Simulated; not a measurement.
# CsAuAs6, PBE: a self-consistent calculation at fixed positions

Program: an electronic-structure code (development build), plane waves with its own PAW datasets. The cell is a known structure type with other elements put in, then strained and with its atoms displaced. It was generated, and needn't be a real material.

## Input

Lengths are in Å, energies in eV and positions fractional. Keys for the starting density, mixing and convergence are left out.

```yaml
crystal:
  lattice:
    - [4.441773, 2.547762, 2.880396]
    - [-4.471103, 2.562555, 2.912352]
    - [-0.001854, -5.108363, 2.894639]
  atoms:
    - { symbol: Cs, position: [0.510633, 0.501458, 0.493498] }
    - { symbol: Au, position: [0.985571, 0.004596, 0.978823] }
    - { symbol: As, position: [0.25794, 0.289596, 0.933542] }
    - { symbol: As, position: [0.948424, 0.314413, 0.283252] }
    - { symbol: As, position: [0.260281, 0.931947, 0.25718] }
    - { symbol: As, position: [0.042911, 0.697861, 0.664474] }
    - { symbol: As, position: [0.747974, 0.69656, 0.039497] }
    - { symbol: As, position: [0.719174, 0.085548, 0.716722] }
kpoints:
  mp_grid: { grid: [3, 3, 3], shift: [0.0, 0.0, 0.0] }
magnetization:
  spin_polarized: false
scf:
  occupations: { method: fermi_dirac }
  lower_state_search: "off"
hamiltonian:
  pseudopotentials: { kind: paw }
  xc: pbe
basis:
  ecutwfc: 420
```

## Result

- Free energy: -47949.1191 eV per cell, -5993.6399 eV per atom (its zero depends on the PAW datasets)
- Energy extrapolated to zero smearing: -47949.0291 eV per cell
- Valence electrons: 118
- k-points at the start of the run: 14
- Spin: not polarised

Electrons near each atom are the smooth valence density's integral over a sphere (radii in Å: Cs 1.40, Au 1.40, As 1.40). The spheres may overlap, only waves up to 11 Å⁻¹ are summed, and the values aren't ionic charges.

| Atom | Electrons |
|---|---|
| Cs 1 | 6.77 |
| Au 2 | 18.92 |
| As 3 | 14.05 |
| As 4 | 13.85 |
| As 5 | 13.99 |
| As 6 | 13.80 |
| As 7 | 14.05 |
| As 8 | 14.09 |

Long-wave Fourier components of the smooth valence density, as its integral over the cell times exp(-iG·r), in electrons:

| h k l | d, Å | Re | Im |
|---|---|---|---|
| 0 1 0 | 5.787 | 16.2 | -1.67 |
| 0 0 1 | 5.746 | 21.8 | 2.17 |
| 1 0 0 | 5.743 | 30.8 | 2.39 |
| 1 -1 0 | 4.456 | 14.7 | -2.64 |
| 0 1 -1 | 4.439 | 15.7 | -5.06 |
| 1 0 -1 | 4.426 | 20.8 | 1.32 |
| 0 1 1 | 3.792 | 10.1 | -0.21 |
| 1 1 0 | 3.780 | 2.74 | 0.08 |
| 1 0 1 | 3.775 | 0.91 | -0.17 |
| 1 -1 -1 | 3.525 | 39.1 | -1.14 |
| 1 -1 1 | 3.518 | 31.5 | 5.28 |
| 1 1 -1 | 3.506 | 31.7 | -4.50 |
| 1 1 1 | 2.896 | -47.3 | -4.24 |
| 0 2 0 | 2.894 | -5.62 | -2.23 |

This state isn't known to be the ground state.
